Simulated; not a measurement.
# Cs2F12Bi2, r2SCAN: a self-consistent calculation at fixed positions

Program: an electronic-structure code (development build), plane waves with its own PAW datasets. The cell is a slab in vacuum. It was generated, and needn't be a real material.

## Input

Lengths are in Å, energies in eV and positions fractional. Keys for the starting density, mixing and convergence are left out.

```yaml
crystal:
  lattice:
    - [5.310291, 0.0, 0.0]
    - [-0.608199, -5.318263, 0.0]
    - [0.0, 0.0, 26.7237008]
  atoms:
    - { symbol: Cs, position: [0.443347, 0.399335, 0.47581297] }
    - { symbol: Cs, position: [0.279207, 0.287077, 0.68193028] }
    - { symbol: F, position: [0.755781, 0.700684, 0.39344998] }
    - { symbol: F, position: [0.610419, 0.541835, 0.60365842] }
    - { symbol: F, position: [0.69928, 0.11507, 0.32750695] }
    - { symbol: F, position: [0.57135, 0.950044, 0.5339885] }
    - { symbol: F, position: [0.082935, 0.791337, 0.31806972] }
    - { symbol: F, position: [0.986354, 0.656311, 0.5158591] }
    - { symbol: F, position: [0.203678, 0.268404, 0.35670854] }
    - { symbol: F, position: [0.088639, 0.177813, 0.5596114] }
    - { symbol: F, position: [0.25922, 0.825037, 0.41699338] }
    - { symbol: F, position: [0.149567, 0.748282, 0.62177541] }
    - { symbol: F, position: [0.806586, 0.165985, 0.44108397] }
    - { symbol: F, position: [0.729094, 0.019487, 0.64190319] }
    - { symbol: Bi, position: [0.970907, 0.952079, 0.37193642] }
    - { symbol: Bi, position: [0.872562, 0.870071, 0.58462171] }
kpoints:
  mp_grid: { grid: [4, 4, 1], shift: [0.5, 0.0, 0.0] }
magnetization:
  spin_polarized: false
scf:
  occupations: { method: fermi_dirac, width: 0.0166 }
  lower_state_search: "off"
hamiltonian:
  pseudopotentials: { kind: paw }
  xc: r2scan
efield:
  axis: 3
  dipole_correction: true
basis:
  ecutwfc: 500
```

## Result

- Free energy: -45908.2713 eV per cell, -2869.2670 eV per atom (its zero depends on the PAW datasets)
- Energy extrapolated to zero smearing: -45908.2647 eV per cell
- Valence electrons: 132
- k-points at the start of the run: 8
- Spin: not polarised

Electrons near each atom are the smooth valence density's integral over a sphere (radii in Å: Cs 1.40, F 0.96, Bi 1.40). The spheres may overlap, only waves up to 11 Å⁻¹ are summed, and the values aren't ionic charges.

| Atom | Electrons |
|---|---|
| Cs 1 | 6.69 |
| Cs 2 | 6.66 |
| F 3 | 6.86 |
| F 4 | 6.67 |
| F 5 | 6.60 |
| F 6 | 6.62 |
| F 7 | 6.81 |
| F 8 | 6.58 |
| F 9 | 6.65 |
| F 10 | 6.69 |
| F 11 | 6.67 |
| F 12 | 6.75 |
| F 13 | 6.62 |
| F 14 | 6.78 |
| Bi 15 | 13.66 |
| Bi 16 | 13.07 |

Long-wave Fourier components of the smooth valence density, as its integral over the cell times exp(-iG·r), in electrons:

| h k l | d, Å | Re | Im |
|---|---|---|---|
| 0 0 1 | 26.724 | -99.4 | -5.78 |
| 0 0 2 | 13.362 | 28.2 | 3.68 |
| 0 0 3 | 8.908 | 28.3 | 6.64 |
| 0 0 4 | 6.681 | -39.9 | -16.7 |
| 0 0 5 | 5.345 | 19.6 | 17.0 |
| 0 1 0 | 5.318 | 28.1 | 13.2 |
| 1 0 0 | 5.276 | 24.0 | 10.4 |
| 0 1 1 | 5.216 | -18.9 | -20.1 |
| 0 1 -1 | 5.216 | -20.2 | -4.38 |
| 1 0 1 | 5.176 | -17.5 | -19.8 |
| 1 0 -1 | 5.176 | -16.6 | -1.17 |
| 0 1 2 | 4.941 | 4.48 | 14.8 |
| 0 1 -2 | 4.941 | -3.19 | 0.91 |
| 1 0 2 | 4.907 | 5.47 | 16.7 |

This state isn't known to be the ground state.
